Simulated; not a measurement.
# Ag2La2Sb4, PBE: a self-consistent calculation at fixed positions

Program: an electronic-structure code (development build), plane waves with its own PAW datasets. The cell is strained, with displaced atoms. It was generated, and needn't be a real material.

## Input

Lengths are in Å, energies in eV and positions fractional. Keys for the starting density, mixing and convergence are left out.

```yaml
crystal:
  lattice:
    - [4.435468, -0.06465, -0.041215]
    - [-0.06465, 4.431698, -0.095936]
    - [-0.101994, -0.237408, 11.227957]
  atoms:
    - { symbol: Ag, position: [0.764041, 0.235265, 0.01646] }
    - { symbol: Ag, position: [0.226131, 0.712775, 0.971617] }
    - { symbol: La, position: [0.232925, 0.318296, 0.781057] }
    - { symbol: La, position: [0.786436, 0.695677, 0.241405] }
    - { symbol: Sb, position: [0.318753, 0.231549, 0.331744] }
    - { symbol: Sb, position: [0.734477, 0.78219, 0.642234] }
    - { symbol: Sb, position: [0.737001, 0.319415, 0.518147] }
    - { symbol: Sb, position: [0.215375, 0.800176, 0.498051] }
kpoints:
  mp_grid: { grid: [4, 4, 2], shift: [0.0, 0.0, 0.0] }
magnetization:
  spin_polarized: false
scf:
  occupations: { method: methfessel_paxton, width: 0.0398 }
  lower_state_search: "off"
hamiltonian:
  pseudopotentials: { kind: paw }
  xc: pbe
basis:
  ecutwfc: 420
```

## Result

- Free energy: -53616.2405 eV per cell, -6702.0301 eV per atom (its zero depends on the PAW datasets)
- Energy extrapolated to zero smearing: -53616.2404 eV per cell
- Valence electrons: 120
- k-points at the start of the run: 20
- Spin: not polarised

Electrons near each atom are the smooth valence density's integral over a sphere (radii in Å: Ag 1.40, La 1.40, Sb 1.40). The spheres may overlap, only waves up to 11 Å⁻¹ are summed, and the values aren't ionic charges.

| Atom | Electrons |
|---|---|
| Ag 1 | 17.94 |
| Ag 2 | 18.01 |
| La 3 | 8.21 |
| La 4 | 8.19 |
| Sb 5 | 13.31 |
| Sb 6 | 13.49 |
| Sb 7 | 13.44 |
| Sb 8 | 13.32 |

Long-wave Fourier components of the smooth valence density, as its integral over the cell times exp(-iG·r), in electrons:

| h k l | d, Å | Re | Im |
|---|---|---|---|
| 0 0 1 | 11.219 | -5.60 | 1.31 |
| 0 0 2 | 5.609 | 32.5 | 0.55 |
| 1 0 0 | 4.433 | 1.51 | 1.19 |
| 0 1 0 | 4.427 | -4.77 | 0.14 |
| 0 1 -1 | 4.180 | 6.37 | -2.04 |
| 1 0 -1 | 4.151 | 7.80 | -5.27 |
| 1 0 1 | 4.096 | 2.52 | -0.06 |
| 0 1 1 | 4.059 | -13.4 | -4.29 |
| 0 0 3 | 3.740 | 22.1 | 12.0 |
| 0 1 -2 | 3.551 | -10.6 | 4.33 |
| 1 0 -2 | 3.511 | -24.7 | 4.76 |
| 1 0 2 | 3.446 | 35.0 | 1.15 |
| 0 1 2 | 3.404 | 9.62 | 0.33 |
| 1 -1 0 | 3.180 | -17.8 | -8.12 |

This state isn't known to be the ground state.
